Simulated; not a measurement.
# F6MgNi, r2SCAN: a self-consistent calculation at fixed positions

Program: an electronic-structure code (development build), plane waves with its own PAW datasets. The cell is a known structure type with other elements put in, at an estimated volume. It was generated, and needn't be a real material.

## Input

Lengths are in Å, energies in eV and positions fractional. Keys for the starting density, mixing and convergence are left out.

```yaml
crystal:
  lattice:
    - [2.482514, 4.299834, 0.0]
    - [-2.482514, 4.299834, 0.0]
    - [0.0, -2.866556, 4.479821]
  atoms:
    - { symbol: F, position: [0.244, 0.624, 0.775] }
    - { symbol: F, position: [0.907, 0.244, 0.775] }
    - { symbol: F, position: [0.624, 0.907, 0.775] }
    - { symbol: F, position: [0.756, 0.376, 0.225] }
    - { symbol: F, position: [0.093, 0.756, 0.225] }
    - { symbol: F, position: [0.376, 0.093, 0.225] }
    - { symbol: Mg, position: [0.5, 0.5, 0.5] }
    - { symbol: Ni, position: [0.0, 0.0, 0.0] }
kpoints:
  mp_grid: { grid: [5, 5, 4], shift: [0.0, 0.0, 0.5] }
magnetization:
  spin_polarized: false
scf:
  occupations: { method: gaussian, width: 0.0204 }
  lower_state_search: "off"
hamiltonian:
  pseudopotentials: { kind: paw }
  xc: r2scan
basis:
  ecutwfc: 500
```

## Result

- Free energy: -12632.4141 eV per cell, -1579.0518 eV per atom (its zero depends on the PAW datasets)
- Energy extrapolated to zero smearing: -12632.4141 eV per cell
- Valence electrons: 70
- k-points at the start of the run: 50
- Spin: not polarised

Electrons near each atom are the smooth valence density's integral over a sphere (radii in Å: F 0.96, Mg 1.40, Ni 1.38). The spheres may overlap, only waves up to 11 Å⁻¹ are summed, and the values aren't ionic charges.

| Atom | Electrons |
|---|---|
| F 1 | 6.69 |
| F 2 | 6.70 |
| F 3 | 6.70 |
| F 4 | 6.69 |
| F 5 | 6.70 |
| F 6 | 6.70 |
| Mg 7 | 9.33 |
| Ni 8 | 18.84 |

Long-wave Fourier components of the smooth valence density, as its integral over the cell times exp(-iG·r), in electrons:

| h k l | d, Å | Re | Im |
|---|---|---|---|
| 0 0 1 | 4.480 | 13.1 | 0.00 |
| 1 1 -1 | 4.095 | 8.94 | 0.00 |
| 0 1 0 | 4.095 | 8.94 | 0.00 |
| 1 0 0 | 4.095 | 8.94 | 0.00 |
| 0 1 -1 | 3.622 | 25.0 | 0.00 |
| 1 0 -1 | 3.622 | 25.0 | 0.00 |
| 1 1 0 | 3.622 | 25.0 | 0.00 |
| 1 1 -2 | 2.647 | 16.7 | 0.00 |
| 0 1 1 | 2.647 | 16.7 | 0.00 |
| 1 0 1 | 2.647 | 16.7 | 0.00 |
| 1 2 -1 | 2.482 | 4.43 | 0.00 |
| 2 1 -1 | 2.482 | 4.43 | 0.00 |
| 1 -1 0 | 2.482 | 4.43 | 0.00 |
| 0 1 -2 | 2.279 | 4.43 | 0.00 |

This state isn't known to be the ground state.
